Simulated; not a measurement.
# Ba3MgNb2O9, a composed functional: a self-consistent calculation at fixed positions

Program: an electronic-structure code (development build), plane waves with its own PAW datasets. The cell is strained, with displaced atoms. It was generated, and needn't be a real material.

## Input

Lengths are in Å, energies in eV and positions fractional. Keys for the starting density, mixing and convergence are left out.

```yaml
crystal:
  lattice:
    - [5.753699, 0.031118, -0.000221]
    - [-2.8499, 4.975313, -0.003067]
    - [-0.000271, -0.004502, 7.062206]
  atoms:
    - { symbol: Ba, position: [0.325895, 0.665809, 0.66829] }
    - { symbol: Ba, position: [0.663293, 0.331482, 0.335046] }
    - { symbol: Ba, position: [0.002333, 0.993002, 0.005331] }
    - { symbol: Mg, position: [0.99879, 0.99453, 0.498777] }
    - { symbol: Nb, position: [0.329607, 0.661583, 0.17934] }
    - { symbol: Nb, position: [0.661862, 0.336905, 0.826192] }
    - { symbol: O, position: [0.496898, 0.006057, 0.994593] }
    - { symbol: O, position: [0.010728, 0.501419, 0.001429] }
    - { symbol: O, position: [0.496706, 0.501688, 0.999549] }
    - { symbol: O, position: [0.170763, 0.344757, 0.322365] }
    - { symbol: O, position: [0.667125, 0.830599, 0.329706] }
    - { symbol: O, position: [0.170163, 0.822111, 0.325339] }
    - { symbol: O, position: [0.340918, 0.184069, 0.675341] }
    - { symbol: O, position: [0.835153, 0.664067, 0.674965] }
    - { symbol: O, position: [0.821841, 0.165969, 0.672505] }
kpoints:
  mp_grid: { grid: [4, 4, 3], shift: [0.5, 0.0, 0.0] }
magnetization:
  spin_polarized: false
scf:
  occupations: { method: fermi_dirac }
  lower_state_search: "off"
hamiltonian:
  pseudopotentials: { kind: paw }
  xc: { exchange: r2scan, correlation: pbesol }
basis:
  ecutwfc: 500
```

## Result

- Free energy: -34148.3949 eV per cell, -2276.5597 eV per atom (its zero depends on the PAW datasets)
- Energy extrapolated to zero smearing: -34148.3949 eV per cell
- Valence electrons: 120
- k-points at the start of the run: 24
- Spin: not polarised

Electrons near each atom are the smooth valence density's integral over a sphere (radii in Å: Ba 1.40, Mg 1.40, Nb 1.40, O 0.95). The spheres may overlap, only waves up to 11 Å⁻¹ are summed, and the values aren't ionic charges.

| Atom | Electrons |
|---|---|
| Ba 1 | 7.40 |
| Ba 2 | 7.40 |
| Ba 3 | 7.41 |
| Mg 4 | 9.57 |
| Nb 5 | 12.09 |
| Nb 6 | 11.94 |
| O 7 | 5.79 |
| O 8 | 5.80 |
| O 9 | 5.81 |
| O 10 | 5.81 |
| O 11 | 5.77 |
| O 12 | 5.82 |
| O 13 | 5.79 |
| O 14 | 5.79 |
| O 15 | 5.77 |

Long-wave Fourier components of the smooth valence density, as its integral over the cell times exp(-iG·r), in electrons:

| h k l | d, Å | Re | Im |
|---|---|---|---|
| 0 0 1 | 7.062 | 2.18 | -0.22 |
| 1 0 0 | 5.008 | -1.88 | -0.88 |
| 0 1 0 | 4.991 | -2.97 | 0.53 |
| 1 -1 0 | 4.962 | -1.57 | -0.51 |
| 1 0 -1 | 4.087 | 2.66 | -0.11 |
| 1 0 1 | 4.084 | -24.9 | -1.79 |
| 0 1 -1 | 4.078 | -25.0 | -0.69 |
| 0 1 1 | 4.073 | 2.60 | -0.30 |
| 1 -1 1 | 4.061 | 3.31 | -0.18 |
| 1 -1 -1 | 4.059 | -24.9 | -0.46 |
| 0 0 2 | 3.531 | -4.22 | 0.47 |
| 1 1 0 | 2.894 | 15.9 | 3.19 |
| 1 0 -2 | 2.887 | 15.8 | 1.46 |
| 1 0 2 | 2.885 | 1.66 | -0.66 |

This state isn't known to be the ground state.
